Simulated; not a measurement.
# Ti4Se8, a composed functional: a self-consistent calculation at fixed positions

Program: an electronic-structure code (development build), plane waves with its own PAW datasets. The cell is a known structure type with other elements put in, at an estimated volume. It was generated, and needn't be a real material.

## Input

Lengths are in Å, energies in eV and positions fractional. Keys for the starting density, mixing and convergence are left out.

```yaml
crystal:
  lattice:
    - [6.55616223, 0.0, 0.0]
    - [0.0, 6.55616223, 0.0]
    - [0.0, 0.0, 6.55616223]
  atoms:
    - { symbol: Ti, position: [0.0, 0.0, 0.0] }
    - { symbol: Ti, position: [0.5, 0.0, 0.5] }
    - { symbol: Ti, position: [0.5, 0.5, 0.0] }
    - { symbol: Ti, position: [0.0, 0.5, 0.5] }
    - { symbol: Se, position: [0.393, 0.393, 0.393] }
    - { symbol: Se, position: [0.107, 0.607, 0.893] }
    - { symbol: Se, position: [0.893, 0.107, 0.607] }
    - { symbol: Se, position: [0.607, 0.893, 0.107] }
    - { symbol: Se, position: [0.607, 0.607, 0.607] }
    - { symbol: Se, position: [0.893, 0.393, 0.107] }
    - { symbol: Se, position: [0.107, 0.893, 0.393] }
    - { symbol: Se, position: [0.393, 0.107, 0.893] }
kpoints:
  mp_grid: { grid: [3, 3, 3], shift: [0.0, 0.0, 0.0] }
magnetization:
  spin_polarized: false
scf:
  occupations: { method: fermi_dirac, width: 0.0179 }
  lower_state_search: "off"
hamiltonian:
  pseudopotentials: { kind: paw }
  xc: { exchange: rpw86, correlation: pbe }
basis:
  ecutwfc: 420
```

## Result

- Free energy: -54110.2840 eV per cell, -4509.1903 eV per atom (its zero depends on the PAW datasets)
- Energy extrapolated to zero smearing: -54110.2745 eV per cell
- Valence electrons: 176
- k-points at the start of the run: 4
- Spin: not polarised

Electrons near each atom are the smooth valence density's integral over a sphere (radii in Å: Ti 1.40, Se 1.40). The spheres may overlap, only waves up to 11 Å⁻¹ are summed, and the values aren't ionic charges.

| Atom | Electrons |
|---|---|
| Ti 1 | 10.56 |
| Ti 2 | 10.56 |
| Ti 3 | 10.56 |
| Ti 4 | 10.56 |
| Se 5 | 15.06 |
| Se 6 | 15.06 |
| Se 7 | 15.06 |
| Se 8 | 15.06 |
| Se 9 | 15.06 |
| Se 10 | 15.06 |
| Se 11 | 15.06 |
| Se 12 | 15.06 |

Long-wave Fourier components of the smooth valence density, as its integral over the cell times exp(-iG·r), in electrons:

| h k l | d, Å | Re | Im |
|---|---|---|---|
| 1 1 1 | 3.785 | -13.4 | 0.00 |
| 1 1 -1 | 3.785 | -13.4 | 0.00 |
| 1 -1 1 | 3.785 | -13.4 | 0.00 |
| 1 -1 -1 | 3.785 | -13.4 | 0.00 |
| 0 0 2 | 3.278 | 51.3 | 0.00 |
| 0 2 0 | 3.278 | 51.3 | 0.00 |
| 2 0 0 | 3.278 | 51.3 | 0.00 |
| 0 2 1 | 2.932 | 52.2 | 0.00 |
| 0 2 -1 | 2.932 | -52.2 | 0.00 |
| 1 0 2 | 2.932 | 52.2 | 0.00 |
| 1 0 -2 | 2.932 | -52.2 | 0.00 |
| 2 1 0 | 2.932 | 52.2 | 0.00 |
| 2 -1 0 | 2.932 | -52.2 | 0.00 |
| 1 1 2 | 2.676 | -38.2 | 0.00 |

This state isn't known to be the ground state.
